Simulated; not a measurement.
# Fe4Mg4Cl8, PBE +U: a self-consistent calculation at fixed positions

Program: an electronic-structure code (development build), plane waves with its own PAW datasets. The cell is a known structure type with other elements put in, then strained and with its atoms displaced. It was generated, and needn't be a real material.

## Input

Lengths are in Å, energies in eV and positions fractional. Keys for the starting density, mixing and convergence are left out.

```yaml
crystal:
  lattice:
    - [3.364592, 5.413491, 0.044433]
    - [3.487991, -5.49083, -0.074981]
    - [-2.698817, -0.073815, -9.450764]
  atoms:
    - { symbol: Fe, position: [0.351136, 0.34365, 0.347507], spin: 4.0 }
    - { symbol: Fe, position: [0.872791, 0.868725, 0.86787], spin: -4.0 }
    - { symbol: Fe, position: [0.129368, 0.115293, 0.120162], spin: 4.0 }
    - { symbol: Fe, position: [0.623761, 0.615186, 0.610719], spin: -4.0 }
    - { symbol: Mg, position: [0.720772, 0.001102, 0.380207] }
    - { symbol: Mg, position: [0.259248, 0.530552, 0.891827] }
    - { symbol: Mg, position: [0.76031, 0.493476, 0.138354] }
    - { symbol: Mg, position: [0.260013, 0.980431, 0.632241] }
    - { symbol: Cl, position: [0.743189, 0.534344, 0.459381] }
    - { symbol: Cl, position: [0.254286, 0.022961, 0.956994] }
    - { symbol: Cl, position: [0.232098, 0.984303, 0.291405] }
    - { symbol: Cl, position: [0.712086, 0.518805, 0.796354] }
    - { symbol: Cl, position: [0.785712, 0.974376, 0.079495] }
    - { symbol: Cl, position: [0.282654, 0.514955, 0.569138] }
    - { symbol: Cl, position: [0.254138, 0.471846, 0.198482] }
    - { symbol: Cl, position: [0.772734, 0.011464, 0.689711] }
kpoints:
  mp_grid: { grid: [3, 3, 2], shift: [0.0, 0.5, 0.5] }
magnetization:
  spin_polarized: true
scf:
  occupations: { method: fermi_dirac, width: 0.0451 }
hamiltonian:
  pseudopotentials: { kind: paw }
  xc: pbe
  hubbard:
    sites: [{ species: Fe, l: d, u_eff: 3.82 }]
    projectors: all-electron-ortho-atomic
basis:
  ecutwfc: 420
```

## Result

- Free energy: -34243.6770 eV per cell, -2140.2298 eV per atom (its zero depends on the PAW datasets)
- Energy extrapolated to zero smearing: -34243.6512 eV per cell
- Valence electrons: 160
- k-points at the start of the run: 9
- Spin: collinear
- Total spin moment of the cell: about -0.8 μB

Electrons near each atom are the smooth valence density's integral over a sphere (radii in Å: Fe 1.40, Mg 1.40, Cl 1.28). The spheres may overlap, only waves up to 11 Å⁻¹ are summed, and the values aren't ionic charges. The spin moments are the program's own, from other spheres that don't overlap.

| Atom | Electrons | Spin moment, μB |
|---|---|---|
| Fe 1 | 16.47 | 2.56 |
| Fe 2 | 16.29 | -2.41 |
| Fe 3 | 17.13 | 2.48 |
| Fe 4 | 17.15 | -2.29 |
| Mg 5 | 8.64 | -0.14 |
| Mg 6 | 8.63 | -0.16 |
| Mg 7 | 8.66 | -0.03 |
| Mg 8 | 8.62 | -0.21 |
| Cl 9 | 6.68 | -0.03 |
| Cl 10 | 6.52 | 0.01 |
| Cl 11 | 6.50 | 0.07 |
| Cl 12 | 6.59 | -0.08 |
| Cl 13 | 6.60 | 0.04 |
| Cl 14 | 6.54 | -0.06 |
| Cl 15 | 6.71 | 0.07 |
| Cl 16 | 6.35 | -0.09 |

Long-wave Fourier components of the smooth valence density, as its integral over the cell times exp(-iG·r), in electrons:

| h k l | d, Å | Re | Im |
|---|---|---|---|
| 0 0 1 | 9.461 | 0.75 | -3.09 |
| 0 1 0 | 5.714 | 1.95 | 2.60 |
| 1 0 0 | 5.575 | -1.24 | -1.84 |
| 0 1 -1 | 5.459 | 48.6 | -0.30 |
| 1 -1 0 | 5.450 | 60.0 | -3.09 |
| 1 0 -1 | 5.404 | 48.8 | -4.01 |
| 1 -1 -1 | 4.768 | 3.43 | 1.02 |
| 0 0 2 | 4.731 | -4.10 | -5.25 |
| 1 -1 1 | 4.678 | 2.12 | -2.13 |
| 0 1 1 | 4.470 | -15.0 | -2.70 |
| 1 0 1 | 4.367 | 9.45 | -5.67 |
| 1 0 -2 | 4.129 | -0.43 | 3.13 |
| 0 1 -2 | 4.123 | 0.29 | 3.89 |
| 1 -1 -2 | 3.612 | 7.36 | 3.89 |

A later search on this cell and these settings reached a state 6.3 meV per atom lower, so the state above isn't the ground state.
